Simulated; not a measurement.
# Bi4Se3, r2SCAN: a self-consistent calculation at fixed positions

Program: an electronic-structure code (development build), plane waves with its own PAW datasets. The cell is strained, with displaced atoms. It was generated, and needn't be a real material.

## Input

Lengths are in Å, energies in eV and positions fractional. Keys for the starting density, mixing and convergence are left out.

```yaml
crystal:
  lattice:
    - [4.268659, -0.007312, -0.007]
    - [-2.140662, 3.730553, 0.009426]
    - [-2.158299, 1.267318, 13.383924]
  atoms:
    - { symbol: Bi, position: [0.147966, 0.822934, 0.447085] }
    - { symbol: Bi, position: [0.944569, 0.175102, 0.583576] }
    - { symbol: Bi, position: [0.338344, 0.784249, 0.851249] }
    - { symbol: Bi, position: [0.707961, 0.324223, 0.130261] }
    - { symbol: Se, position: [0.468488, 0.605492, 0.261758] }
    - { symbol: Se, position: [0.532343, 0.320346, 0.768915] }
    - { symbol: Se, position: [0.90075, 0.962274, 0.987301] }
kpoints:
  mp_grid: { grid: [5, 5, 2], shift: [0.0, 0.5, 0.5] }
magnetization:
  spin_polarized: false
scf:
  occupations: { method: fermi_dirac }
  lower_state_search: "off"
hamiltonian:
  pseudopotentials: { kind: paw }
  xc: r2scan
basis:
  ecutwfc: 500
```

## Result

- Free energy: -66077.9798 eV per cell, -9439.7114 eV per atom (its zero depends on the PAW datasets)
- Energy extrapolated to zero smearing: -66077.9562 eV per cell
- Valence electrons: 108
- k-points at the start of the run: 25
- Spin: not polarised

Electrons near each atom are the smooth valence density's integral over a sphere (radii in Å: Bi 1.40, Se 1.40). The spheres may overlap, only waves up to 11 Å⁻¹ are summed, and the values aren't ionic charges.

| Atom | Electrons |
|---|---|
| Bi 1 | 12.79 |
| Bi 2 | 12.83 |
| Bi 3 | 13.07 |
| Bi 4 | 12.59 |
| Se 5 | 14.85 |
| Se 6 | 15.41 |
| Se 7 | 15.04 |

Long-wave Fourier components of the smooth valence density, as its integral over the cell times exp(-iG·r), in electrons:

| h k l | d, Å | Re | Im |
|---|---|---|---|
| 0 0 1 | 13.378 | 8.54 | 4.75 |
| 0 0 2 | 6.689 | -2.27 | 4.20 |
| 0 0 3 | 4.459 | -13.2 | 2.26 |
| 0 1 0 | 3.710 | 3.36 | 0.13 |
| 1 -1 -1 | 3.695 | -2.02 | 4.17 |
| 1 0 0 | 3.683 | -6.78 | 3.89 |
| 0 1 1 | 3.666 | 14.2 | 10.8 |
| 1 -1 0 | 3.645 | 3.09 | -0.13 |
| 1 0 -1 | 3.638 | -11.8 | 12.1 |
| 0 1 -1 | 3.490 | -9.05 | -10.4 |
| 1 -1 -2 | 3.485 | -3.95 | 5.82 |
| 1 0 1 | 3.469 | -4.54 | 14.2 |
| 0 1 2 | 3.384 | 3.24 | 10.2 |
| 1 -1 1 | 3.362 | 10.2 | -4.03 |

This state isn't known to be the ground state.
